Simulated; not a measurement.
# CdK4P2, RPBE: a self-consistent calculation at fixed positions

Program: an electronic-structure code (development build), plane waves with its own PAW datasets. The cell is a known structure type with other elements put in, then strained and with its atoms displaced. It was generated, and needn't be a real material.

## Input

Lengths are in Å, energies in eV and positions fractional. Keys for the starting density, mixing and convergence are left out.

```yaml
crystal:
  lattice:
    - [3.235041, 5.576185, -0.005241]
    - [-3.138892, 5.520673, -0.071789]
    - [-3.065577, 1.751302, 10.134929]
  atoms:
    - { symbol: Cd, position: [0.015784, 0.003748, 0.996037] }
    - { symbol: K, position: [0.383912, 0.208599, 0.17918] }
    - { symbol: K, position: [0.620732, 0.776833, 0.8261] }
    - { symbol: P, position: [0.090504, 0.828858, 0.263708] }
    - { symbol: P, position: [0.915359, 0.16156, 0.74068] }
    - { symbol: K, position: [0.20926, 0.58934, 0.622232] }
    - { symbol: K, position: [0.784132, 0.424203, 0.375751] }
kpoints:
  mp_grid: { grid: [4, 4, 2], shift: [0.5, 0.0, 0.5] }
magnetization:
  spin_polarized: false
scf:
  occupations: { method: fermi_dirac }
  lower_state_search: "off"
hamiltonian:
  pseudopotentials: { kind: paw }
  xc: rpbe
basis:
  ecutwfc: 420
```

## Result

- Free energy: -15950.6165 eV per cell, -2278.6595 eV per atom (its zero depends on the PAW datasets)
- Energy extrapolated to zero smearing: -15950.6122 eV per cell
- Valence electrons: 66
- k-points at the start of the run: 16
- Spin: not polarised

Electrons near each atom are the smooth valence density's integral over a sphere (radii in Å: Cd 1.40, K 1.40, P 1.39). The spheres may overlap, only waves up to 11 Å⁻¹ are summed, and the values aren't ionic charges.

| Atom | Electrons |
|---|---|
| Cd 1 | 18.65 |
| K 2 | 7.79 |
| K 3 | 7.79 |
| P 4 | 4.10 |
| P 5 | 4.14 |
| K 6 | 7.79 |
| K 7 | 7.79 |

Long-wave Fourier components of the smooth valence density, as its integral over the cell times exp(-iG·r), in electrons:

| h k l | d, Å | Re | Im |
|---|---|---|---|
| 0 0 1 | 10.179 | 14.0 | 0.28 |
| 1 0 0 | 5.489 | 17.1 | -1.65 |
| 1 1 0 | 5.472 | 16.8 | -2.52 |
| 0 1 1 | 5.374 | 16.8 | -0.34 |
| 1 0 -1 | 5.212 | 12.7 | -2.30 |
| 0 1 0 | 5.203 | 11.9 | 0.36 |
| 1 1 1 | 5.190 | 10.2 | -1.47 |
| 0 0 2 | 5.089 | 1.08 | 1.36 |
| 1 0 1 | 4.523 | 6.85 | -0.51 |
| 1 1 -1 | 4.518 | 7.22 | -3.22 |
| 0 1 2 | 4.402 | 6.53 | 0.09 |
| 0 1 -1 | 4.132 | 34.8 | -0.85 |
| 1 0 -2 | 4.092 | 34.7 | -2.07 |
| 1 1 2 | 4.078 | 34.1 | -1.19 |

This state isn't known to be the ground state.
